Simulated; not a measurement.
# NZr, HSE06: a self-consistent calculation at fixed positions

Program: an electronic-structure code (development build), plane waves with its own PAW datasets. The cell is a known structure type with other elements put in, at an estimated volume. It was generated, and needn't be a real material.

## Input

Lengths are in Å, energies in eV and positions fractional. Keys for the starting density, mixing and convergence are left out.

```yaml
crystal:
  lattice:
    - [0.0, 2.21422, 2.21422]
    - [2.21422, 0.0, 2.21422]
    - [2.21422, 2.21422, 0.0]
  atoms:
    - { symbol: "N", position: [0.5, 0.5, 0.5] }
    - { symbol: Zr, position: [0.0, 0.0, 0.0] }
kpoints:
  mp_grid: { grid: [4, 4, 4], shift: [0, 0, 0] }
magnetization:
  spin_polarized: false
scf:
  occupations: { method: fermi_dirac }
hamiltonian:
  pseudopotentials: { kind: paw }
  xc: hse06
basis:
  ecutwfc: 420
```

## Result

The hybrid ran on the mesh above. Its free energy and density were then corrected to a 7×7×7 mesh, by adding the change that a PBE run showed between the two meshes.

- Free energy: -4573.4009 eV per cell, -2286.7004 eV per atom (its zero depends on the PAW datasets)
- Valence electrons: 17
- k-points at the start of the run: 8
- Spin: not polarised

Electrons near each atom are the smooth valence density's integral over a sphere (radii in Å: N 1.02, Zr 1.40). The spheres may overlap, only waves up to 11 Å⁻¹ are summed, and the values aren't ionic charges.

| Atom | Electrons |
|---|---|
| N 1 | 5.16 |
| Zr 2 | 10.62 |

Long-wave Fourier components of the smooth valence density, as its integral over the cell times exp(-iG·r), in electrons:

| h k l | d, Å | Re | Im |
|---|---|---|---|
| 0 0 1 | 2.557 | 1.83 | 0.00 |
| 0 1 0 | 2.557 | 1.83 | 0.00 |
| 1 0 0 | 2.557 | 1.83 | 0.00 |
| 1 1 1 | 2.557 | 1.83 | 0.00 |
| 0 1 1 | 2.214 | 6.33 | 0.00 |
| 1 0 1 | 2.214 | 6.33 | 0.00 |
| 1 1 0 | 2.214 | 6.33 | 0.00 |
| 0 1 -1 | 1.566 | 2.82 | 0.00 |
| 1 0 -1 | 1.566 | 2.82 | 0.00 |
| 1 1 2 | 1.566 | 2.82 | 0.00 |
| 1 -1 0 | 1.566 | 2.82 | 0.00 |
| 1 2 1 | 1.566 | 2.82 | 0.00 |
| 2 1 1 | 1.566 | 2.82 | 0.00 |
| 0 1 2 | 1.335 | 0.16 | 0.00 |

This state isn't known to be the ground state.
